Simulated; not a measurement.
# ZrSrO3, a composed functional: a self-consistent calculation at fixed positions

Program: an electronic-structure code (development build), plane waves with its own PAW datasets. The cell is strained, with displaced atoms. It was generated, and needn't be a real material.

## Input

Lengths are in Å, energies in eV and positions fractional. Keys for the starting density, mixing and convergence are left out.

```yaml
crystal:
  lattice:
    - [4.19407, 0.016504, -0.013219]
    - [0.016504, 4.178707, -0.004609]
    - [-0.013219, -0.004609, 4.173059]
  atoms:
    - { symbol: Zr, position: [0.982935, 0.021571, 0.924521] }
    - { symbol: Sr, position: [0.556711, 0.557839, 0.514719] }
    - { symbol: O, position: [0.429601, 0.987443, 0.017159] }
    - { symbol: O, position: [0.035596, 0.520717, 0.991926] }
    - { symbol: O, position: [0.052402, 0.973655, 0.470545] }
kpoints:
  mp_grid: { grid: [4, 4, 4], shift: [0.0, 0.5, 0.5] }
magnetization:
  spin_polarized: false
scf:
  occupations: { method: fermi_dirac }
  lower_state_search: "off"
hamiltonian:
  pseudopotentials: { kind: paw }
  xc:
    exchange: { pbe: { weight: 1.0, kappa: 0.986, mu: 0.2676 } }
    correlation: pbe
basis:
  ecutwfc: 420
```

## Result

- Free energy: -9515.2695 eV per cell, -1903.0539 eV per atom (its zero depends on the PAW datasets)
- Energy extrapolated to zero smearing: -9515.2695 eV per cell
- Valence electrons: 40
- k-points at the start of the run: 32
- Spin: not polarised

Electrons near each atom are the smooth valence density's integral over a sphere (radii in Å: Zr 1.40, Sr 1.40, O 0.95). The spheres may overlap, only waves up to 11 Å⁻¹ are summed, and the values aren't ionic charges.

| Atom | Electrons |
|---|---|
| Zr 1 | 10.67 |
| Sr 2 | 7.99 |
| O 3 | 5.74 |
| O 4 | 5.71 |
| O 5 | 5.75 |

Long-wave Fourier components of the smooth valence density, as the integral over the cell of the density times exp(-iG·r), in electrons:

| h k l | d, Å | Re | Im |
|---|---|---|---|
| 1 0 0 | 4.194 | 7.40 | -2.16 |
| 0 1 0 | 4.179 | 7.19 | 3.21 |
| 0 0 1 | 4.173 | 6.14 | 2.93 |
| 1 1 0 | 2.972 | 5.50 | -4.64 |
| 1 0 -1 | 2.967 | 6.34 | -4.69 |
| 0 1 -1 | 2.956 | 4.60 | -2.85 |
| 0 1 1 | 2.950 | 5.25 | -1.41 |
| 1 0 1 | 2.949 | 4.59 | -0.38 |
| 1 -1 0 | 2.949 | 5.40 | -1.91 |
| 1 1 -1 | 2.428 | -9.15 | 0.39 |
| 1 1 1 | 2.414 | -9.32 | 3.93 |
| 1 -1 -1 | 2.411 | -9.27 | -0.16 |
| 1 -1 1 | 2.405 | -11.2 | 3.59 |
| 2 0 0 | 2.097 | 13.0 | -1.71 |

This state isn't known to be the ground state.
